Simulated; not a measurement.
# ScBi, PBE: a self-consistent calculation at fixed positions

Program: an electronic-structure code (development build), plane waves with its own PAW datasets. The cell is a known structure type with other elements put in, at an estimated volume. It was generated, and needn't be a real material.

## Input

Lengths are in Å, energies in eV and positions fractional. Keys for the starting density, mixing and convergence are left out.

```yaml
crystal:
  lattice:
    - [3.697765, 0.0, 0.0]
    - [0.0, 3.697765, 0.0]
    - [0.0, 0.0, 3.697765]
  atoms:
    - { symbol: Sc, position: [0.5, 0.5, 0.5] }
    - { symbol: Bi, position: [0.0, 0.0, 0.0] }
kpoints:
  mp_grid: { grid: [5, 5, 5], shift: [0.5, 0.5, 0.5] }
magnetization:
  spin_polarized: false
scf:
  occupations: { method: fermi_dirac }
  lower_state_search: "off"
hamiltonian:
  pseudopotentials: { kind: paw }
  xc: pbe
basis:
  ecutwfc: 420
```

## Result

- Free energy: -14533.2416 eV per cell, -7266.6208 eV per atom (its zero depends on the PAW datasets)
- Energy extrapolated to zero smearing: -14533.1986 eV per cell
- Valence electrons: 26
- k-points at the start of the run: 10
- Spin: not polarised

Electrons near each atom are the smooth valence density's integral over a sphere (radii in Å: Sc 1.40, Bi 1.40). The spheres may overlap, only waves up to 11 Å⁻¹ are summed, and the values aren't ionic charges.

| Atom | Electrons |
|---|---|
| Sc 1 | 9.44 |
| Bi 2 | 12.98 |

Long-wave Fourier components of the smooth valence density, as its integral over the cell times exp(-iG·r), in electrons:

| h k l | d, Å | Re | Im |
|---|---|---|---|
| 0 0 1 | 3.698 | 2.30 | 0.00 |
| 0 1 0 | 3.698 | 2.30 | 0.00 |
| 1 0 0 | 3.698 | 2.30 | 0.00 |
| 0 1 1 | 2.615 | 12.2 | 0.00 |
| 0 1 -1 | 2.615 | 12.2 | 0.00 |
| 1 0 1 | 2.615 | 12.2 | 0.00 |
| 1 0 -1 | 2.615 | 12.2 | 0.00 |
| 1 1 0 | 2.615 | 12.2 | 0.00 |
| 1 -1 0 | 2.615 | 12.2 | 0.00 |
| 1 1 1 | 2.135 | 0.38 | 0.00 |
| 1 1 -1 | 2.135 | 0.38 | 0.00 |
| 1 -1 1 | 2.135 | 0.38 | 0.00 |
| 1 -1 -1 | 2.135 | 0.38 | 0.00 |
| 0 0 2 | 1.849 | 7.32 | 0.00 |

This state isn't known to be the ground state.
